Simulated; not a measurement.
# CuHg2Nb, PBE: a self-consistent calculation at fixed positions

Program: an electronic-structure code (development build), plane waves with its own PAW datasets. The cell is a known structure type with other elements put in, then strained and with its atoms displaced. It was generated, and needn't be a real material.

## Input

Lengths are in Å, energies in eV and positions fractional. Keys for the starting density, mixing and convergence are left out.

```yaml
crystal:
  lattice:
    - [-0.025001, 3.04119, 3.033289]
    - [3.039885, -0.02671, 3.034997]
    - [3.035645, 3.038658, -0.02247]
  atoms:
    - { symbol: Cu, position: [0.520104, 0.424631, 0.492307] }
    - { symbol: Hg, position: [0.715457, 0.751595, 0.755613] }
    - { symbol: Hg, position: [0.007012, 0.998101, 0.029333] }
    - { symbol: Nb, position: [0.225684, 0.240757, 0.215005] }
kpoints:
  mp_grid: { grid: [5, 5, 5], shift: [0.0, 0.0, 0.0] }
magnetization:
  spin_polarized: false
scf:
  occupations: { method: cold, width: 0.2106 }
  lower_state_search: "off"
hamiltonian:
  pseudopotentials: { kind: paw }
  xc: pbe
basis:
  ecutwfc: 420
```

## Result

- Free energy: -38798.5063 eV per cell, -9699.6266 eV per atom (its zero depends on the PAW datasets)
- Energy extrapolated to zero smearing: -38798.5019 eV per cell
- Valence electrons: 72
- k-points at the start of the run: 63
- Spin: not polarised

Electrons near each atom are the smooth valence density's integral over a sphere (radii in Å: Cu 1.40, Hg 1.40, Nb 1.40). The spheres may overlap, only waves up to 11 Å⁻¹ are summed, and the values aren't ionic charges.

| Atom | Electrons |
|---|---|
| Cu 1 | 19.14 |
| Hg 2 | 19.19 |
| Hg 3 | 19.46 |
| Nb 4 | 11.92 |

Long-wave Fourier components of the smooth valence density, as its integral over the cell times exp(-iG·r), in electrons:

| h k l | d, Å | Re | Im |
|---|---|---|---|
| 0 1 0 | 3.534 | 0.79 | -0.90 |
| 1 0 0 | 3.531 | -3.22 | 7.14 |
| 0 0 1 | 3.527 | 0.51 | 2.90 |
| 1 1 1 | 3.493 | -1.69 | -15.5 |
| 1 0 1 | 3.053 | 8.05 | -8.90 |
| 0 1 1 | 3.050 | 5.87 | 3.80 |
| 1 1 0 | 3.045 | 7.27 | 0.54 |
| 1 -1 0 | 2.168 | 31.4 | -4.94 |
| 0 1 -1 | 2.165 | 32.4 | 6.20 |
| 1 0 -1 | 2.163 | 33.1 | 1.00 |
| 1 2 1 | 2.148 | 28.3 | 10.8 |
| 2 1 1 | 2.147 | 31.3 | 6.53 |
| 1 1 2 | 2.147 | 30.6 | 5.50 |
| 1 -1 1 | 1.848 | -2.79 | 7.53 |

This state isn't known to be the ground state.
